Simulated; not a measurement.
# Ni2I4, r2SCAN with spin-orbit coupling: a self-consistent calculation at fixed positions

Program: an electronic-structure code (development build), plane waves with its own PAW datasets. The cell matches entry 1010056 of the Crystallography Open Database, at 0.990 times its volume per atom.

## Input

Lengths are in Å, energies in eV and positions fractional. Keys for the starting density, mixing and convergence are left out.

```yaml
crystal:
  lattice:
    - [1.940761, 1.1205, 6.52069]
    - [-1.940762, 3.361499, 0.0]
    - [5.822285, -1.1205, -6.52069]
  atoms:
    - { symbol: Ni, position: [0.0, 0.0, 0.0], spin: 2, spin_axis: [0.92286, -0.0913, -0.37416] }
    - { symbol: Ni, position: [0.5, 0.0, 0.5], spin: 2, spin_axis: [0.92286, -0.0913, -0.37416] }
    - { symbol: I, position: [0.0, 0.75, 0.25] }
    - { symbol: I, position: [0.5, 0.75, 0.75] }
    - { symbol: I, position: [0.0, 0.25, 0.75] }
    - { symbol: I, position: [0.5, 0.25, 0.25] }
kpoints:
  mp_grid: { grid: [3, 5, 3], shift: [0.0, 0.5, 0.5] }
magnetization:
  noncollinear: true
  spin_orbit: true
scf:
  occupations: { method: fermi_dirac, width: 0.0263 }
hamiltonian:
  pseudopotentials: { kind: paw_fr }
  xc: r2scan
basis:
  ecutwfc: 500
```

## Result

- Free energy: -41753.3887 eV per cell, -6958.8981 eV per atom (its zero depends on the PAW datasets)
- Energy extrapolated to zero smearing: -41753.3887 eV per cell
- Valence electrons: 104
- k-points at the start of the run: 23
- Spin: spinor wavefunctions
- Total spin moment of the cell: about (3.6, -0.4, -1.5) μB

Electrons near each atom are the smooth valence density's integral over a sphere (radii in Å: Ni 1.38, I 1.40). The spheres may overlap, only waves up to 11 Å⁻¹ are summed, and the values aren't ionic charges. The spin moments are the program's own, under a smooth weight round each atom that overlaps its neighbours', so an atom can show some of a neighbour's spin and they needn't add up to the total.

| Atom | Electrons | Spin moment (x, y, z), μB |
|---|---|---|
| Ni 1 | 17.13 | 1.27, -0.13, -0.52 |
| Ni 2 | 17.13 | 1.27, -0.13, -0.52 |
| I 3 | 15.13 | 0.14, -0.01, -0.06 |
| I 4 | 15.13 | 0.14, -0.01, -0.06 |
| I 5 | 15.13 | 0.14, -0.01, -0.06 |
| I 6 | 15.13 | 0.14, -0.01, -0.06 |

Long-wave Fourier components of the smooth valence density, as its integral over the cell times exp(-iG·r), in electrons:

| h k l | d, Å | Re | Im |
|---|---|---|---|
| 1 0 -1 | 6.521 | 33.4 | 0.00 |
| 0 1 0 | 3.313 | 28.2 | 0.00 |
| 0 1 -2 | 3.313 | 28.2 | 0.00 |
| 1 0 1 | 3.313 | 28.2 | 0.00 |
| 2 0 -2 | 3.260 | -15.3 | 0.00 |
| 1 1 -1 | 3.179 | -14.8 | 0.00 |
| 1 -1 1 | 3.179 | -14.8 | 0.00 |
| 0 0 2 | 3.179 | -14.8 | 0.00 |
| 1 -1 -1 | 2.770 | 63.5 | 0.00 |
| 1 1 -3 | 2.770 | 63.5 | 0.00 |
| 2 0 0 | 2.770 | 63.5 | 0.00 |
| 2 1 -2 | 2.550 | 24.7 | 0.00 |
| 2 -1 0 | 2.550 | 24.7 | 0.00 |
| 1 0 -3 | 2.550 | 24.7 | 0.00 |

This state isn't known to be the ground state.
